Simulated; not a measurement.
# Mn2K4, a composed functional: a self-consistent calculation at fixed positions

Program: an electronic-structure code (development build), plane waves with its own PAW datasets. The cell is a known structure type with other elements put in, then strained and with its atoms displaced. It was generated, and needn't be a real material.

## Input

Lengths are in Å, energies in eV and positions fractional. Keys for the starting density, mixing and convergence are left out.

```yaml
crystal:
  lattice:
    - [4.61196, 0.008429, -0.007022]
    - [0.011639, 6.345036, 0.006726]
    - [0.740869, 0.00813, 6.359863]
  atoms:
    - { symbol: Mn, position: [0.000903, 0.00324, 0.001316] }
    - { symbol: Mn, position: [0.511373, 0.503468, 0.492195] }
    - { symbol: K, position: [0.953389, 0.30037, 0.293484] }
    - { symbol: K, position: [0.528664, 0.793784, 0.200257] }
    - { symbol: K, position: [0.036656, 0.695118, 0.706095] }
    - { symbol: K, position: [0.458241, 0.203424, 0.786968] }
kpoints:
  mp_grid: { grid: [4, 3, 3], shift: [0.5, 0.5, 0.0] }
magnetization:
  spin_polarized: false
scf:
  occupations: { method: fermi_dirac }
  lower_state_search: "off"
hamiltonian:
  pseudopotentials: { kind: paw }
  xc: { exchange: rpw86, correlation: lyp }
basis:
  ecutwfc: 420
```

## Result

- Free energy: -14063.4000 eV per cell, -2343.9000 eV per atom (its zero depends on the PAW datasets)
- Energy extrapolated to zero smearing: -14063.0924 eV per cell
- Valence electrons: 66
- k-points at the start of the run: 18
- Spin: not polarised

Electrons near each atom are the smooth valence density's integral over a sphere (radii in Å: Mn 1.40, K 1.40). The spheres may overlap, only waves up to 11 Å⁻¹ are summed, and the values aren't ionic charges.

| Atom | Electrons |
|---|---|
| Mn 1 | 14.28 |
| Mn 2 | 14.31 |
| K 3 | 8.02 |
| K 4 | 8.00 |
| K 5 | 7.99 |
| K 6 | 8.00 |

Long-wave Fourier components of the smooth valence density, as its integral over the cell times exp(-iG·r), in electrons:

| h k l | d, Å | Re | Im |
|---|---|---|---|
| 0 0 1 | 6.361 | -0.02 | -0.63 |
| 0 1 0 | 6.345 | -0.68 | -0.01 |
| 1 0 0 | 4.582 | -0.10 | 0.71 |
| 0 1 1 | 4.497 | 27.9 | 0.46 |
| 0 1 -1 | 4.487 | 27.5 | -0.54 |
| 1 0 1 | 3.937 | 23.3 | -0.51 |
| 1 1 0 | 3.720 | 16.9 | -1.73 |
| 1 -1 0 | 3.709 | 16.2 | -0.56 |
| 1 0 -1 | 3.531 | 11.6 | -1.53 |
| 1 1 1 | 3.352 | -21.0 | -1.33 |
| 1 -1 1 | 3.339 | 20.7 | 1.01 |
| 0 0 2 | 3.180 | 3.53 | 0.13 |
| 0 2 0 | 3.172 | 4.34 | -1.30 |
| 1 1 -1 | 3.088 | 17.5 | 1.83 |

This state isn't known to be the ground state.
